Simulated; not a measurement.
# O3CrEr, a composed functional: a self-consistent calculation at fixed positions

Program: an electronic-structure code (development build), plane waves with its own PAW datasets. The cell is a known structure type with other elements put in, at an estimated volume. It was generated, and needn't be a real material.

## Input

Lengths are in Å, energies in eV and positions fractional. Keys for the starting density, mixing and convergence are left out.

```yaml
crystal:
  lattice:
    - [3.68272692, 0.0, 0.0]
    - [0.0, 3.68272692, 0.0]
    - [0.0, 0.0, 3.68272692]
  atoms:
    - { symbol: O, position: [0.5, 0.0, 0.0] }
    - { symbol: O, position: [0.0, 0.5, 0.0] }
    - { symbol: O, position: [0.0, 0.0, 0.5] }
    - { symbol: Cr, position: [0.0, 0.0, 0.0] }
    - { symbol: Er, position: [0.5, 0.5, 0.5] }
kpoints:
  mp_grid: { grid: [5, 5, 5], shift: [0.5, 0.5, 0.5] }
magnetization:
  spin_polarized: false
scf:
  occupations: { method: fermi_dirac, width: 0.0108 }
  lower_state_search: standard
hamiltonian:
  pseudopotentials: { kind: paw }
  xc: { exchange: r2scan, correlation: pbe }
basis:
  ecutwfc: 500
```

## Result

- Free energy: -17187.9029 eV per cell, -3437.5806 eV per atom (its zero depends on the PAW datasets)
- Energy extrapolated to zero smearing: -17187.8977 eV per cell
- Valence electrons: 54
- k-points at the start of the run: 63 (the crystal's symmetry wasn't imposed)
- Spin: not polarised

Electrons near each atom are the smooth valence density's integral over a sphere (radii in Å: O 0.95, Cr 1.40, Er 1.40). The spheres may overlap, only waves up to 11 Å⁻¹ are summed, and the values aren't ionic charges.

| Atom | Electrons |
|---|---|
| O 1 | 5.87 |
| O 2 | 5.87 |
| O 3 | 5.87 |
| Cr 4 | 15.66 |
| Er 5 | 19.91 |

Long-wave Fourier components of the smooth valence density, as the integral over the cell of the density times exp(-iG·r), in electrons:

| h k l | d, Å | Re | Im |
|---|---|---|---|
| 0 0 1 | 3.683 | -0.87 | 0.00 |
| 0 1 0 | 3.683 | -0.87 | 0.00 |
| 1 0 0 | 3.683 | -0.87 | 0.00 |
| 0 1 1 | 2.604 | 17.5 | 0.00 |
| 0 1 -1 | 2.604 | 17.5 | 0.00 |
| 1 0 1 | 2.604 | 17.5 | 0.00 |
| 1 0 -1 | 2.604 | 17.5 | 0.00 |
| 1 1 0 | 2.604 | 17.5 | 0.00 |
| 1 -1 0 | 2.604 | 17.5 | 0.00 |
| 1 1 1 | 2.126 | -14.0 | 0.00 |
| 1 1 -1 | 2.126 | -14.0 | 0.00 |
| 1 -1 1 | 2.126 | -14.0 | 0.00 |
| 1 -1 -1 | 2.126 | -14.0 | 0.00 |
| 0 0 2 | 1.841 | 23.3 | 0.00 |

This state isn't known to be the ground state. Spin polarisation was switched off, and a magnetic state may lie much lower.
